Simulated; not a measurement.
# YbGe2Pd2, a composed functional: a self-consistent calculation at fixed positions

Program: an electronic-structure code (development build), plane waves with its own PAW datasets. The cell is a slab in vacuum. It was generated, and needn't be a real material.

## Input

Lengths are in Å, energies in eV and positions fractional. Keys for the starting density, mixing and convergence are left out.

```yaml
crystal:
  lattice:
    - [6.036166, 0.0, 0.0]
    - [-1.527032, -3.946316, 0.0]
    - [0.0, 0.0, 16.357221]
  atoms:
    - { symbol: Yb, position: [0.232693, 0.123272, 0.171818] }
    - { symbol: Ge, position: [0.25961, 0.615663, 0.01787] }
    - { symbol: Ge, position: [0.853241, 0.430767, 0.082109] }
    - { symbol: Pd, position: [0.661481, 0.856377, 0.108655] }
    - { symbol: Pd, position: [0.792436, 0.38773, 0.228478] }
kpoints:
  mp_grid: { grid: [3, 5, 1], shift: [0.0, 0.0, 0.0] }
magnetization:
  spin_polarized: false
scf:
  occupations: { method: fermi_dirac, width: 0.0156 }
  lower_state_search: standard
hamiltonian:
  pseudopotentials: { kind: paw }
  xc: { exchange: r2scan, correlation: pbesol }
basis:
  ecutwfc: 500
```

## Result

- Free energy: -36420.1007 eV per cell, -7284.0201 eV per atom (its zero depends on the PAW datasets)
- Energy extrapolated to zero smearing: -36420.0996 eV per cell
- Valence electrons: 88
- k-points at the start of the run: 8
- Spin: not polarised

Electrons near each atom are the smooth valence density's integral over a sphere (radii in Å: Yb 1.40, Ge 1.40, Pd 1.40). The spheres may overlap, only waves up to 11 Å⁻¹ are summed, and the values aren't ionic charges.

| Atom | Electrons |
|---|---|
| Yb 1 | 21.89 |
| Ge 2 | 12.65 |
| Ge 3 | 13.14 |
| Pd 4 | 17.33 |
| Pd 5 | 17.19 |

Long-wave Fourier components of the smooth valence density, as its integral over the cell times exp(-iG·r), in electrons:

| h k l | d, Å | Re | Im |
|---|---|---|---|
| 0 0 1 | 16.357 | 53.0 | -57.8 |
| 0 0 2 | 8.179 | -5.66 | -54.0 |
| 1 0 0 | 5.629 | 4.84 | 5.48 |
| 0 0 3 | 5.452 | -22.4 | -13.8 |
| 1 0 1 | 5.323 | 9.59 | -5.48 |
| 1 0 -1 | 5.323 | -7.74 | 3.37 |
| 1 0 2 | 4.637 | 1.53 | -8.13 |
| 1 0 -2 | 4.637 | -8.84 | -5.96 |
| 0 0 4 | 4.089 | -3.49 | 4.76 |
| 1 -1 0 | 3.975 | -8.88 | -3.02 |
| 0 1 0 | 3.946 | -6.78 | -8.45 |
| 1 0 3 | 3.917 | 4.31 | 1.29 |
| 1 0 -3 | 3.917 | -5.52 | -5.94 |
| 1 -1 1 | 3.863 | -17.6 | 8.71 |

This state isn't known to be the ground state.
